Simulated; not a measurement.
# Co6Au2, r2SCAN with spin-orbit coupling: a self-consistent calculation at fixed positions

Program: an electronic-structure code (development build), plane waves with its own PAW datasets. The cell is a known structure type with other elements put in, at an estimated volume. It was generated, and needn't be a real material.

## Input

Lengths are in Å, energies in eV and positions fractional. Keys for the starting density, mixing and convergence are left out.

```yaml
crystal:
  lattice:
    - [4.288255, 0.0, 0.0]
    - [-2.144128, 3.71374, 0.0]
    - [0.0, 0.0, 7.818672]
  atoms:
    - { symbol: Co, position: [0.3333, 0.6667, 0.583], spin: 3, spin_axis: [0.0, 0.0, 1.0] }
    - { symbol: Co, position: [0.6666, 0.3333, 0.083], spin: 3, spin_axis: [0.0, 0.0, 1.0] }
    - { symbol: Co, position: [0.3333, 0.6667, 0.917], spin: 3, spin_axis: [0.0, 0.0, 1.0] }
    - { symbol: Co, position: [0.6667, 0.3334, 0.417], spin: 3, spin_axis: [0.0, 0.0, 1.0] }
    - { symbol: Au, position: [0.0, 0.0, 0.25] }
    - { symbol: Au, position: [0.0, 0.0, 0.75] }
    - { symbol: Co, position: [0.3333, 0.6667, 0.25], spin: 3, spin_axis: [0.0, 0.0, 1.0] }
    - { symbol: Co, position: [0.6666, 0.3333, 0.75], spin: 3, spin_axis: [0.0, 0.0, 1.0] }
kpoints:
  mp_grid: { grid: [5, 5, 3], shift: [0.0, 0.0, 0.0] }
magnetization:
  noncollinear: true
  spin_orbit: true
scf:
  occupations: { method: cold, width: 0.0875 }
hamiltonian:
  pseudopotentials: { kind: paw_fr }
  xc: r2scan
basis:
  ecutwfc: 500
```

## Result

- Free energy: -57053.7155 eV per cell, -7131.7144 eV per atom (its zero depends on the PAW datasets)
- Energy extrapolated to zero smearing: -57053.7152 eV per cell
- Valence electrons: 140
- k-points at the start of the run: 75
- Spin: spinor wavefunctions
- Total spin moment of the cell: about (0.0, 0.0, 12.4) μB

Electrons near each atom are the smooth valence density's integral over a sphere (radii in Å: Co 1.39, Au 1.40). The spheres may overlap, only waves up to 11 Å⁻¹ are summed, and the values aren't ionic charges. The spin moments are the program's own, under a smooth weight round each atom that overlaps its neighbours', so an atom can show some of a neighbour's spin and they needn't add up to the total.

| Atom | Electrons | Spin moment (x, y, z), μB |
|---|---|---|
| Co 1 | 16.20 | 0.00, 0.00, 2.08 |
| Co 2 | 16.20 | 0.00, 0.00, 2.08 |
| Co 3 | 16.20 | 0.00, 0.00, 2.08 |
| Co 4 | 16.20 | 0.00, 0.00, 2.08 |
| Au 5 | 18.00 | 0.00, 0.00, 0.09 |
| Au 6 | 18.00 | 0.00, 0.00, 0.09 |
| Co 7 | 16.62 | 0.00, 0.00, 2.00 |
| Co 8 | 16.62 | 0.00, 0.00, 2.00 |

Long-wave Fourier components of the smooth valence density, as its integral over the cell times exp(-iG·r), in electrons:

| h k l | d, Å | Re | Im |
|---|---|---|---|
| 0 0 2 | 3.909 | -28.1 | 0.00 |
| 0 1 0 | 3.714 | -13.8 | 0.00 |
| 1 -1 0 | 3.714 | -13.8 | -0.01 |
| 1 0 0 | 3.714 | -13.8 | -0.01 |
| 0 1 1 | 3.355 | 0.12 | 0.00 |
| 0 1 -1 | 3.355 | -0.10 | -0.01 |
| 1 -1 1 | 3.355 | 0.11 | 0.00 |
| 1 -1 -1 | 3.355 | -0.11 | 0.00 |
| 1 0 1 | 3.355 | -0.11 | -0.01 |
| 1 0 -1 | 3.355 | 0.10 | 0.00 |
| 0 1 2 | 2.692 | -21.1 | 0.00 |
| 0 1 -2 | 2.692 | -21.1 | 0.01 |
| 1 -1 2 | 2.692 | -21.1 | 0.00 |
| 1 -1 -2 | 2.692 | -21.1 | 0.00 |

This state isn't known to be the ground state.
